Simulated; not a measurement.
# Pb4Mg4Ba2, r2SCAN: a self-consistent calculation at fixed positions

Program: an electronic-structure code (development build), plane waves with its own PAW datasets. The cell is disordered. It was generated, and needn't be a real material.

## Input

Lengths are in Å, energies in eV and positions fractional. Keys for the starting density, mixing and convergence are left out.

```yaml
crystal:
  lattice:
    - [7.28395, -2.036308, 0.177326]
    - [-0.029311, 5.819049, 5.460506]
    - [0.073772, -2.196159, 5.638749]
  atoms:
    - { symbol: Pb, position: [0.550883, 0.972137, 0.857611] }
    - { symbol: Pb, position: [0.75695, 0.468753, 0.532071] }
    - { symbol: Mg, position: [0.139113, 0.830313, 0.996503] }
    - { symbol: Mg, position: [0.746584, 0.67807, 0.014242] }
    - { symbol: Mg, position: [0.441645, 0.543872, 0.824758] }
    - { symbol: Mg, position: [0.193246, 0.311358, 0.57939] }
    - { symbol: Ba, position: [0.463112, 0.142608, 0.285268] }
    - { symbol: Ba, position: [0.985082, 0.35412, 0.075032] }
    - { symbol: Pb, position: [0.196154, 0.696113, 0.501061] }
    - { symbol: Pb, position: [0.98694, 0.965242, 0.552241] }
kpoints:
  mp_grid: { grid: [3, 3, 4], shift: [0.0, 0.5, 0.0] }
magnetization:
  spin_polarized: false
scf:
  occupations: { method: fermi_dirac }
  lower_state_search: "off"
hamiltonian:
  pseudopotentials: { kind: paw }
  xc: r2scan
basis:
  ecutwfc: 500
```

## Result

- Free energy: -67318.0720 eV per cell, -6731.8072 eV per atom (its zero depends on the PAW datasets)
- Energy extrapolated to zero smearing: -67317.9947 eV per cell
- Valence electrons: 116
- k-points at the start of the run: 19
- Spin: not polarised

Electrons near each atom are the smooth valence density's integral over a sphere (radii in Å: Pb 1.40, Mg 1.40, Ba 1.40). The spheres may overlap, only waves up to 11 Å⁻¹ are summed, and the values aren't ionic charges.

| Atom | Electrons |
|---|---|
| Pb 1 | 12.07 |
| Pb 2 | 12.03 |
| Mg 3 | 8.83 |
| Mg 4 | 8.90 |
| Mg 5 | 8.85 |
| Mg 6 | 8.84 |
| Ba 7 | 7.41 |
| Ba 8 | 7.42 |
| Pb 9 | 12.15 |
| Pb 10 | 12.13 |

Long-wave Fourier components of the smooth valence density, as its integral over the cell times exp(-iG·r), in electrons:

| h k l | d, Å | Re | Im |
|---|---|---|---|
| 1 0 0 | 7.256 | 5.67 | -5.25 |
| 0 1 0 | 7.163 | -3.71 | 11.9 |
| 1 -1 0 | 5.898 | -2.64 | -9.23 |
| 0 1 1 | 5.587 | -1.42 | 9.49 |
| 0 0 1 | 5.479 | -7.89 | 16.4 |
| 1 0 1 | 4.921 | -13.7 | 2.47 |
| 1 1 0 | 4.554 | 2.18 | -1.75 |
| 1 1 1 | 4.484 | -15.5 | 0.11 |
| 1 -1 -1 | 4.372 | 8.19 | -2.57 |
| 1 0 -1 | 3.974 | -15.2 | 15.0 |
| 0 2 1 | 3.787 | -12.1 | 16.1 |
| 1 -1 1 | 3.732 | -13.2 | 10.8 |
| 0 1 -1 | 3.687 | 9.93 | 11.8 |
| 2 0 0 | 3.628 | -0.49 | -13.4 |

This state isn't known to be the ground state.
